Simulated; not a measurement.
# Ca2Zr2O6, PBE: a self-consistent calculation at fixed positions

Program: an electronic-structure code (development build), plane waves with its own PAW datasets. The cell is strained, with displaced atoms. It was generated, and needn't be a real material.

## Input

Lengths are in Å, energies in eV and positions fractional. Keys for the starting density, mixing and convergence are left out.

```yaml
crystal:
  lattice:
    - [4.009707, 0.022699, -4.044705]
    - [0.005144, 4.034283, -0.017555]
    - [3.986321, -0.012411, 4.021319]
  atoms:
    - { symbol: Ca, position: [0.995542, 0.992302, 0.00394] }
    - { symbol: Ca, position: [0.491853, 0.998212, 0.495226] }
    - { symbol: Zr, position: [0.989562, 0.479459, 0.4975] }
    - { symbol: Zr, position: [0.512914, 0.509913, 0.98571] }
    - { symbol: O, position: [0.25011, 0.497892, 0.253669] }
    - { symbol: O, position: [0.751871, 0.501192, 0.753498] }
    - { symbol: O, position: [0.249516, 0.494697, 0.748742] }
    - { symbol: O, position: [0.740568, 0.503501, 0.245337] }
    - { symbol: O, position: [0.992213, 0.983907, 0.479631] }
    - { symbol: O, position: [0.49636, 0.99869, 0.000308] }
kpoints:
  mp_grid: { grid: [3, 5, 3], shift: [0.5, 0.5, 0.5] }
magnetization:
  spin_polarized: false
scf:
  occupations: { method: fermi_dirac }
  lower_state_search: "off"
hamiltonian:
  pseudopotentials: { kind: paw }
  xc: pbe
basis:
  ecutwfc: 420
```

## Result

- Free energy: -15421.5275 eV per cell, -1542.1528 eV per atom (its zero depends on the PAW datasets)
- Energy extrapolated to zero smearing: -15421.5275 eV per cell
- Valence electrons: 80
- k-points at the start of the run: 23
- Spin: not polarised

Electrons near each atom are the smooth valence density's integral over a sphere (radii in Å: Ca 1.40, Zr 1.40, O 0.95). The spheres may overlap, only waves up to 11 Å⁻¹ are summed, and the values aren't ionic charges.

| Atom | Electrons |
|---|---|
| Ca 1 | 8.29 |
| Ca 2 | 8.29 |
| Zr 3 | 10.94 |
| Zr 4 | 11.13 |
| O 5 | 5.74 |
| O 6 | 5.85 |
| O 7 | 5.78 |
| O 8 | 5.82 |
| O 9 | 5.78 |
| O 10 | 5.78 |

Long-wave Fourier components of the smooth valence density, as the integral over the cell of the density times exp(-iG·r), in electrons:

| h k l | d, Å | Re | Im |
|---|---|---|---|
| 1 0 0 | 5.695 | -0.26 | 1.25 |
| 0 0 1 | 5.662 | 0.14 | -0.55 |
| 0 1 0 | 4.034 | -12.3 | 0.39 |
| 1 0 -1 | 4.033 | -12.2 | 1.78 |
| 1 0 1 | 3.998 | -12.2 | -0.33 |
| 1 1 0 | 3.304 | -0.16 | -1.51 |
| 0 1 -1 | 3.292 | -0.25 | 2.46 |
| 1 -1 0 | 3.280 | 0.60 | -0.34 |
| 0 1 1 | 3.279 | 0.13 | -0.39 |
| 1 1 -1 | 2.865 | 12.8 | 0.16 |
| 2 0 0 | 2.848 | 12.8 | 0.87 |
| 1 1 1 | 2.843 | 13.0 | -0.43 |
| 1 -1 -1 | 2.840 | 13.0 | -0.31 |
| 1 -1 1 | 2.836 | 12.9 | -0.81 |

This state isn't known to be the ground state.
